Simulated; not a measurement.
# VK3O8C, a composed functional: a self-consistent calculation at fixed positions

Program: an electronic-structure code (development build), plane waves with its own PAW datasets. The cell is a slab in vacuum. It was generated, and needn't be a real material.

## Input

Lengths are in Å, energies in eV and positions fractional. Keys for the starting density, mixing and convergence are left out.

```yaml
crystal:
  lattice:
    - [6.627908, 0.0, 0.0]
    - [2.227476, -5.36278, 0.0]
    - [0.0, 0.0, 22.32146252]
  atoms:
    - { symbol: V, position: [0.290575, 0.880116, 0.54892912] }
    - { symbol: K, position: [0.966175, 0.599085, 0.44393899] }
    - { symbol: K, position: [0.651755, 0.217802, 0.53310313] }
    - { symbol: K, position: [0.339109, 0.904058, 0.38079942] }
    - { symbol: O, position: [0.201711, 0.186809, 0.52538483] }
    - { symbol: O, position: [0.485846, 0.953097, 0.61920058] }
    - { symbol: O, position: [0.473966, 0.574188, 0.6124773] }
    - { symbol: O, position: [0.889647, 0.15465, 0.42833101] }
    - { symbol: O, position: [0.345671, 0.679699, 0.48187414] }
    - { symbol: O, position: [0.035452, 0.823894, 0.56317192] }
    - { symbol: O, position: [0.570655, 0.732758, 0.50035703] }
    - { symbol: O, position: [0.03267, 0.971969, 0.61658507] }
    - { symbol: C, position: [0.741915, 0.186903, 0.38405206] }
kpoints:
  mp_grid: { grid: [3, 4, 1], shift: [0.5, 0.5, 0.0] }
magnetization:
  spin_polarized: false
scf:
  occupations: { method: fermi_dirac }
  lower_state_search: "off"
hamiltonian:
  pseudopotentials: { kind: paw }
  xc: { exchange: { slater: 0.8, rpbe: 0.2 }, correlation: pbe }
efield:
  axis: 3
  dipole_correction: true
  amplitude: -0.147
basis:
  ecutwfc: 420
```

## Result

- Free energy: -11958.4912 eV per cell, -919.8839 eV per atom (its zero depends on the PAW datasets)
- Energy extrapolated to zero smearing: -11958.2741 eV per cell
- Valence electrons: 92
- k-points at the start of the run: 6
- Spin: not polarised

Electrons near each atom are the smooth valence density's integral over a sphere (radii in Å: V 1.40, K 1.40, O 0.95, C 1.06). The spheres may overlap, only waves up to 11 Å⁻¹ are summed, and the values aren't ionic charges.

| Atom | Electrons |
|---|---|
| V 1 | 13.57 |
| K 2 | 7.80 |
| K 3 | 7.83 |
| K 4 | 7.80 |
| O 5 | 5.54 |
| O 6 | 5.18 |
| O 7 | 5.20 |
| O 8 | 5.67 |
| O 9 | 5.52 |
| O 10 | 5.60 |
| O 11 | 5.41 |
| O 12 | 5.43 |
| C 13 | 3.79 |

Long-wave Fourier components of the smooth valence density, as its integral over the cell times exp(-iG·r), in electrons:

| h k l | d, Å | Re | Im |
|---|---|---|---|
| 0 0 1 | 22.322 | -80.7 | 6.25 |
| 0 0 2 | 11.161 | 52.4 | -10.8 |
| 0 0 3 | 7.441 | -20.2 | 12.4 |
| 1 0 0 | 6.121 | -6.64 | -13.7 |
| 1 0 1 | 5.903 | 9.88 | 7.88 |
| 1 0 -1 | 5.903 | 0.33 | 16.5 |
| 0 0 4 | 5.580 | -2.94 | -11.3 |
| 1 0 2 | 5.367 | -10.5 | -0.84 |
| 1 0 -2 | 5.367 | 6.96 | -15.9 |
| 0 1 0 | 5.363 | 21.0 | 16.1 |
| 0 1 1 | 5.214 | -21.4 | -10.2 |
| 0 1 -1 | 5.214 | -12.4 | -18.0 |
| 1 1 0 | 5.124 | 20.2 | -17.7 |
| 1 1 1 | 4.994 | -17.5 | 18.9 |

This state isn't known to be the ground state.
